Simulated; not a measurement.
# Cs2FeO6Na, r2SCAN +U: a self-consistent calculation at fixed positions

Program: an electronic-structure code (development build), plane waves with its own PAW datasets. The cell is a known structure type with other elements put in, then strained and with its atoms displaced. It was generated, and needn't be a real material.

## Input

Lengths are in Å, energies in eV and positions fractional. Keys for the starting density, mixing and convergence are left out.

```yaml
crystal:
  lattice:
    - [0.090884, 4.405333, 4.346677]
    - [4.414197, -0.074429, 4.51199]
    - [4.389857, 4.546306, -0.050089]
  atoms:
    - { symbol: Cs, position: [0.758503, 0.761584, 0.732433] }
    - { symbol: Cs, position: [0.205611, 0.266318, 0.272899] }
    - { symbol: Fe, position: [0.013992, 9.1e-05, 0.991004] }
    - { symbol: O, position: [0.764082, 0.828214, 0.214019] }
    - { symbol: O, position: [0.219446, 0.2278, 0.772636] }
    - { symbol: O, position: [0.213311, 0.775531, 0.758049] }
    - { symbol: O, position: [0.739971, 0.227378, 0.265773] }
    - { symbol: O, position: [0.761964, 0.235822, 0.785709] }
    - { symbol: O, position: [0.193168, 0.801494, 0.204071] }
    - { symbol: Na, position: [0.505569, 0.478535, 0.505236] }
kpoints:
  mp_grid: { grid: [4, 4, 4], shift: [0.5, 0.0, 0.5] }
magnetization:
  spin_polarized: false
scf:
  occupations: { method: fermi_dirac, width: 0.0428 }
  lower_state_search: "off"
hamiltonian:
  pseudopotentials: { kind: paw }
  xc: r2scan
  hubbard:
    projectors: all-electron-ortho-atomic
    sites: [{ species: Fe, l: d, u_eff: 3.34 }]
basis:
  ecutwfc: 500
```

## Result

- Free energy: -20743.6266 eV per cell, -2074.3627 eV per atom (its zero depends on the PAW datasets)
- Energy extrapolated to zero smearing: -20743.5509 eV per cell
- Valence electrons: 79
- k-points at the start of the run: 32
- Spin: not polarised

Electrons near each atom are the smooth valence density's integral over a sphere (radii in Å: Cs 1.40, Fe 1.40, O 0.95, Na 1.40). The spheres may overlap, only waves up to 11 Å⁻¹ are summed, and the values aren't ionic charges.

| Atom | Electrons |
|---|---|
| Cs 1 | 6.69 |
| Cs 2 | 6.68 |
| Fe 3 | 16.46 |
| O 4 | 5.41 |
| O 5 | 5.42 |
| O 6 | 5.40 |
| O 7 | 5.37 |
| O 8 | 5.38 |
| O 9 | 5.47 |
| Na 10 | 8.38 |

Eigenvalues of the Hubbard occupation matrices (for one spin):

- Fe 3 3d: 0.45 0.49 0.52 0.77 0.85

Long-wave Fourier components of the smooth valence density, as its integral over the cell times exp(-iG·r), in electrons:

| h k l | d, Å | Re | Im |
|---|---|---|---|
| 0 1 0 | 5.226 | 13.1 | -2.00 |
| 0 0 1 | 5.186 | 8.96 | 1.34 |
| 1 1 1 | 5.115 | 11.9 | -1.01 |
| 1 0 0 | 4.975 | 12.4 | -0.16 |
| 1 0 1 | 4.509 | 22.0 | -1.82 |
| 1 1 0 | 4.449 | 21.9 | 2.22 |
| 0 1 1 | 4.355 | 20.7 | 1.15 |
| 0 1 -1 | 3.246 | 18.2 | 3.63 |
| 1 1 2 | 3.158 | 16.9 | -0.49 |
| 1 2 1 | 3.155 | 17.4 | 1.41 |
| 1 -1 0 | 3.108 | 16.1 | -2.40 |
| 2 1 1 | 3.093 | 17.0 | 0.15 |
| 1 0 -1 | 3.072 | 15.5 | -1.97 |
| 1 0 2 | 2.749 | -0.02 | 0.08 |

This state isn't known to be the ground state.
